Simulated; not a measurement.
# Sc2Al2Sn2, PBE with spin-orbit coupling: a self-consistent calculation at fixed positions

Program: an electronic-structure code (development build), plane waves with its own PAW datasets. The cell is a known structure type with other elements put in, at an estimated volume. It was generated, and needn't be a real material.

## Input

Lengths are in Å, energies in eV and positions fractional. Keys for the starting density, mixing and convergence are left out.

```yaml
crystal:
  lattice:
    - [4.275403, 0.0, 0.0]
    - [0.0, 4.275403, 0.0]
    - [0.0, 0.0, 6.480829]
  atoms:
    - { symbol: Sc, position: [0.0, 0.0, 0.0] }
    - { symbol: Sc, position: [0.5, 0.5, 0.0] }
    - { symbol: Al, position: [0.5, 0.0, 0.727] }
    - { symbol: Al, position: [0.0, 0.5, 0.273] }
    - { symbol: Sn, position: [0.5, 0.0, 0.28] }
    - { symbol: Sn, position: [0.0, 0.5, 0.72] }
kpoints:
  mp_grid: { grid: [4, 4, 3], shift: [0.0, 0.0, 0.5] }
magnetization:
  noncollinear: true
  spin_orbit: true
scf:
  occupations: { method: gaussian, width: 0.0404 }
hamiltonian:
  pseudopotentials: { kind: paw_fr }
  xc: pbe
basis:
  ecutwfc: 420
```

## Result

- Free energy: -17399.9541 eV per cell, -2899.9924 eV per atom (its zero depends on the PAW datasets)
- Energy extrapolated to zero smearing: -17399.9527 eV per cell
- Valence electrons: 56
- k-points at the start of the run: 12
- Spin: spinor wavefunctions, with every site's spin moment under 0.01 μB

Electrons near each atom are the smooth valence density's integral over a sphere (radii in Å: Sc 1.40, Al 1.40, Sn 1.40). The spheres may overlap, only waves up to 11 Å⁻¹ are summed, and the values aren't ionic charges.

| Atom | Electrons |
|---|---|
| Sc 1 | 9.98 |
| Sc 2 | 9.98 |
| Al 3 | 2.12 |
| Al 4 | 2.12 |
| Sn 5 | 12.50 |
| Sn 6 | 12.50 |

Long-wave Fourier components of the smooth valence density, as its integral over the cell times exp(-iG·r), in electrons:

| h k l | d, Å | Re | Im |
|---|---|---|---|
| 0 0 1 | 6.481 | 13.9 | 0.00 |
| 0 1 1 | 3.569 | 0.00 | -16.6 |
| 0 1 -1 | 3.569 | 0.00 | 16.6 |
| 1 0 1 | 3.569 | 0.00 | 16.6 |
| 1 0 -1 | 3.569 | 0.00 | -16.6 |
| 0 0 2 | 3.240 | -3.84 | 0.00 |
| 1 1 0 | 3.023 | -4.70 | 0.00 |
| 1 -1 0 | 3.023 | -4.70 | 0.00 |
| 1 1 1 | 2.740 | 14.6 | 0.00 |
| 1 1 -1 | 2.740 | 14.6 | 0.00 |
| 1 -1 1 | 2.740 | 14.6 | 0.00 |
| 1 -1 -1 | 2.740 | 14.6 | 0.00 |
| 0 1 2 | 2.583 | 0.00 | 5.18 |
| 0 1 -2 | 2.583 | 0.00 | -5.18 |

This state isn't known to be the ground state.
